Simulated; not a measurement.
# Sr2F2Hg2P2, PBE with spin-orbit coupling: a self-consistent calculation at fixed positions

Program: an electronic-structure code (development build), plane waves with its own PAW datasets. The cell is a known structure type with other elements put in, then strained and with its atoms displaced. It was generated, and needn't be a real material.

## Input

Lengths are in Å, energies in eV and positions fractional. Keys for the starting density, mixing and convergence are left out.

```yaml
crystal:
  lattice:
    - [4.307842, 0.063938, -0.089378]
    - [0.063938, 4.35258, 0.005031]
    - [-0.199781, 0.011246, 9.805081]
  atoms:
    - { symbol: Sr, position: [0.298938, 0.220276, 0.334309] }
    - { symbol: Sr, position: [0.700352, 0.781827, 0.640595] }
    - { symbol: F, position: [0.314521, 0.854092, 0.489038] }
    - { symbol: F, position: [0.73887, 0.24212, 0.523563] }
    - { symbol: Hg, position: [0.313928, 0.744396, 0.982594] }
    - { symbol: Hg, position: [0.749995, 0.256119, 0.979127] }
    - { symbol: P, position: [0.741358, 0.683602, 0.167112] }
    - { symbol: P, position: [0.281992, 0.171461, 0.838972] }
kpoints:
  mp_grid: { grid: [4, 4, 2], shift: [0.0, 0.5, 0.0] }
magnetization:
  noncollinear: true
  spin_orbit: true
scf:
  occupations: { method: gaussian, width: 0.0453 }
hamiltonian:
  pseudopotentials: { kind: paw_fr }
  xc: pbe
basis:
  ecutwfc: 420
```

## Result

- Free energy: -37931.9412 eV per cell, -4741.4926 eV per atom (its zero depends on the PAW datasets)
- Energy extrapolated to zero smearing: -37931.9412 eV per cell
- Valence electrons: 84
- k-points at the start of the run: 16
- Spin: spinor wavefunctions, with every site's spin moment under 0.01 μB

Electrons near each atom are the smooth valence density's integral over a sphere (radii in Å: Sr 1.40, F 0.96, Hg 1.40, P 1.39). The spheres may overlap, only waves up to 11 Å⁻¹ are summed, and the values aren't ionic charges.

| Atom | Electrons |
|---|---|
| Sr 1 | 8.02 |
| Sr 2 | 8.07 |
| F 3 | 6.75 |
| F 4 | 6.70 |
| Hg 5 | 18.78 |
| Hg 6 | 18.71 |
| P 7 | 4.38 |
| P 8 | 4.66 |

Long-wave Fourier components of the smooth valence density, as its integral over the cell times exp(-iG·r), in electrons:

| h k l | d, Å | Re | Im |
|---|---|---|---|
| 0 0 1 | 9.799 | 18.5 | 4.16 |
| 0 0 2 | 4.899 | 36.4 | 6.13 |
| 0 1 0 | 4.351 | 5.78 | -1.22 |
| 1 0 0 | 4.304 | -13.8 | 1.86 |
| 1 0 -1 | 4.002 | 5.07 | 0.65 |
| 0 1 1 | 3.982 | -10.1 | 2.39 |
| 0 1 -1 | 3.972 | -2.74 | -1.38 |
| 1 0 1 | 3.882 | -7.37 | -0.83 |
| 1 0 -2 | 3.301 | -20.9 | 3.92 |
| 0 0 3 | 3.266 | 19.3 | 13.3 |
| 0 1 2 | 3.259 | 13.0 | 2.05 |
| 0 1 -2 | 3.248 | -8.54 | -1.09 |
| 1 0 2 | 3.169 | 7.48 | 0.98 |
| 1 1 0 | 3.106 | 20.0 | -10.8 |

This state isn't known to be the ground state.
